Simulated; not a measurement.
# Dy2Cl4, PBEsol: a self-consistent calculation at fixed positions

Program: an electronic-structure code (development build), plane waves with its own PAW datasets. The cell is a known structure type with other elements put in, at an estimated volume. It was generated, and needn't be a real material.

## Input

Lengths are in Å, energies in eV and positions fractional. Keys for the starting density, mixing and convergence are left out.

```yaml
crystal:
  lattice:
    - [3.29754231, 3.29754231, 0.0]
    - [-3.29754231, 3.29754231, 0.0]
    - [0.0, 0.0, 6.59508462]
  atoms:
    - { symbol: Dy, position: [0.0, 0.0, 0.0], spin: 4.0 }
    - { symbol: Dy, position: [0.5, 0.5, 0.5], spin: 4.0 }
    - { symbol: Cl, position: [0.5, 0.0, 0.25] }
    - { symbol: Cl, position: [0.0, 0.5, 0.75] }
    - { symbol: Cl, position: [0.5, 0.0, 0.75] }
    - { symbol: Cl, position: [0.0, 0.5, 0.25] }
kpoints:
  mp_grid: { grid: [4, 4, 3], shift: [0.5, 0.5, 0.5] }
magnetization:
  spin_polarized: true
scf:
  occupations: { method: gaussian, width: 0.0438 }
hamiltonian:
  pseudopotentials: { kind: paw }
  xc: pbesol
basis:
  ecutwfc: 420
```

## Result

- Free energy: -25248.6247 eV per cell, -4208.1041 eV per atom (its zero depends on the PAW datasets)
- Energy extrapolated to zero smearing: -25248.6184 eV per cell
- Valence electrons: 68
- k-points at the start of the run: 24 (the crystal's symmetry wasn't imposed)
- Spin: collinear
- Total spin moment of the cell: about 8.4 μB

Electrons near each atom are the smooth valence density's integral over a sphere (radii in Å: Dy 1.40, Cl 1.28). The spheres may overlap, only waves up to 11 Å⁻¹ are summed, and the values aren't ionic charges. The spin moments are the program's own, from other spheres that don't overlap.

| Atom | Electrons | Spin moment, μB |
|---|---|---|
| Dy 1 | 17.89 | 4.17 |
| Dy 2 | 17.89 | 4.17 |
| Cl 3 | 6.28 | -0.01 |
| Cl 4 | 6.28 | -0.01 |
| Cl 5 | 6.28 | -0.01 |
| Cl 6 | 6.28 | -0.01 |

Long-wave Fourier components of the smooth valence density, as the integral over the cell of the density times exp(-iG·r), in electrons:

| h k l | d, Å | Re | Im |
|---|---|---|---|
| 0 1 1 | 3.808 | 29.3 | 0.00 |
| 0 1 -1 | 3.808 | 29.3 | 0.00 |
| 1 0 1 | 3.808 | 29.3 | 0.00 |
| 1 0 -1 | 3.808 | 29.3 | 0.00 |
| 0 0 2 | 3.297 | 11.2 | 0.00 |
| 1 1 0 | 3.297 | 11.1 | 0.00 |
| 1 -1 0 | 3.297 | 11.1 | 0.00 |
| 0 2 0 | 2.332 | 29.6 | 0.00 |
| 1 1 2 | 2.332 | 29.6 | 0.00 |
| 1 1 -2 | 2.332 | 29.6 | 0.00 |
| 1 -1 2 | 2.332 | 29.6 | 0.00 |
| 1 -1 -2 | 2.332 | 29.6 | 0.00 |
| 2 0 0 | 2.332 | 29.6 | 0.00 |
| 0 1 3 | 1.988 | 17.4 | 0.00 |

This state isn't known to be the ground state. An open f shell has many self-consistent states, and a run often ends in a higher one.
